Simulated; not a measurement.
# I4Sn, PBE: a self-consistent calculation at fixed positions

Program: an electronic-structure code (development build), plane waves with its own PAW datasets. The cell is a crystal's, with a point defect. It was generated, and needn't be a real material.

## Input

Lengths are in Å, energies in eV and positions fractional. Keys for the starting density, mixing and convergence are left out.

```yaml
crystal:
  lattice:
    - [5.946404, 0.091272, 0.005937]
    - [0.091272, 6.222416, -0.044082]
    - [0.005937, -0.044082, 6.178948]
  atoms:
    - { symbol: I, position: [0.025774, 0.015375, 0.018487] }
    - { symbol: I, position: [0.271587, 0.23544, 0.254504] }
    - { symbol: Sn, position: [0.711953, 0.755877, 0.250457] }
    - { symbol: I, position: [0.234087, 0.709988, 0.755688] }
    - { symbol: I, position: [0.737858, 0.20127, 0.728608] }
kpoints:
  mp_grid: { grid: [3, 3, 3], shift: [0.5, 0.0, 0.0] }
magnetization:
  spin_polarized: false
scf:
  occupations: { method: fermi_dirac }
  lower_state_search: "off"
hamiltonian:
  pseudopotentials: { kind: paw }
  xc: pbe
basis:
  ecutwfc: 420
```

## Result

- Free energy: -36071.9035 eV per cell, -7214.3807 eV per atom (its zero depends on the PAW datasets)
- Energy extrapolated to zero smearing: -36071.8359 eV per cell
- Valence electrons: 82
- k-points at the start of the run: 14
- Spin: not polarised

Electrons near each atom are the smooth valence density's integral over a sphere (radii in Å: I 1.40, Sn 1.40). The spheres may overlap, only waves up to 11 Å⁻¹ are summed, and the values aren't ionic charges.

| Atom | Electrons |
|---|---|
| I 1 | 15.23 |
| I 2 | 15.16 |
| Sn 3 | 11.93 |
| I 4 | 15.09 |
| I 5 | 15.09 |

Long-wave Fourier components of the smooth valence density, as its integral over the cell times exp(-iG·r), in electrons:

| h k l | d, Å | Re | Im |
|---|---|---|---|
| 0 1 0 | 6.220 | 17.1 | -4.08 |
| 0 0 1 | 6.178 | 12.5 | 1.28 |
| 1 0 0 | 5.944 | 9.84 | -5.43 |
| 0 1 -1 | 4.415 | 15.0 | 3.69 |
| 1 1 0 | 4.363 | 13.6 | 4.60 |
| 0 1 1 | 4.352 | 8.88 | -1.22 |
| 1 0 1 | 4.289 | 9.69 | -0.90 |
| 1 0 -1 | 4.279 | 15.5 | -6.83 |
| 1 -1 0 | 4.234 | 9.56 | 3.96 |
| 1 1 -1 | 3.578 | 20.2 | -43.9 |
| 1 1 1 | 3.550 | 0.41 | 37.3 |
| 1 -1 1 | 3.511 | 7.47 | -44.5 |
| 1 -1 -1 | 3.474 | 16.3 | 42.2 |
| 0 2 0 | 3.110 | -26.0 | -14.3 |

This state isn't known to be the ground state.
